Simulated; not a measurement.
# Ga4Na, PBE with spin-orbit coupling: a self-consistent calculation at fixed positions

Program: an electronic-structure code (development build), plane waves with its own PAW datasets. The cell matches entry 7221112 of the Crystallography Open Database, at 1.030 times its volume per atom.

## Input

Lengths are in Å, energies in eV and positions fractional. Keys for the starting density, mixing and convergence are left out.

```yaml
crystal:
  lattice:
    - [-2.13574991, 2.13574991, 5.69129384]
    - [2.13574991, -2.13574991, 5.69129384]
    - [2.13574991, 2.13574991, -5.69129384]
  atoms:
    - { symbol: Ga, position: [0.75, 0.25, 0.5] }
    - { symbol: Ga, position: [0.25, 0.75, 0.5] }
    - { symbol: Na, position: [0.0, 0.0, 0.0] }
    - { symbol: Ga, position: [0.3888, 0.3888, 0.0] }
    - { symbol: Ga, position: [0.6112, 0.6112, 0.0] }
kpoints:
  mp_grid: { grid: [5, 5, 6], shift: [0.0, 0.0, 0.0] }
magnetization:
  noncollinear: true
  spin_orbit: true
scf:
  occupations: { method: fermi_dirac }
hamiltonian:
  pseudopotentials: { kind: paw_fr }
  xc: pbe
basis:
  ecutwfc: 420
```

## Result

- Free energy: -16619.5929 eV per cell, -3323.9186 eV per atom (its zero depends on the PAW datasets)
- Energy extrapolated to zero smearing: -16619.5700 eV per cell
- Valence electrons: 61
- k-points at the start of the run: 48
- Spin: spinor wavefunctions, with every site's spin moment under 0.01 μB

Electrons near each atom are the smooth valence density's integral over a sphere (radii in Å: Ga 1.40, Na 1.40). The spheres may overlap, only waves up to 11 Å⁻¹ are summed, and the values aren't ionic charges.

| Atom | Electrons |
|---|---|
| Ga 1 | 12.00 |
| Ga 2 | 12.00 |
| Na 3 | 8.22 |
| Ga 4 | 12.09 |
| Ga 5 | 12.09 |

Long-wave Fourier components of the smooth valence density, as its integral over the cell times exp(-iG·r), in electrons:

| h k l | d, Å | Re | Im |
|---|---|---|---|
| 1 1 -1 | 5.691 | -11.1 | 0.00 |
| 0 1 0 | 3.999 | -8.60 | 0.00 |
| 0 1 -1 | 3.999 | -8.60 | 0.00 |
| 1 0 0 | 3.999 | -8.60 | 0.00 |
| 1 0 -1 | 3.999 | -8.60 | 0.00 |
| 0 0 1 | 3.020 | 6.60 | 0.00 |
| 1 -1 0 | 3.020 | 6.61 | 0.00 |
| 2 2 -2 | 2.846 | 7.48 | 0.00 |
| 1 2 -2 | 2.837 | 15.3 | 0.00 |
| 1 2 -1 | 2.837 | 15.3 | 0.00 |
| 2 1 -2 | 2.837 | 15.3 | 0.00 |
| 2 1 -1 | 2.837 | 15.3 | 0.00 |
| 0 2 -1 | 2.668 | 26.2 | 0.00 |
| 1 1 0 | 2.668 | 26.1 | 0.00 |

This state isn't known to be the ground state.
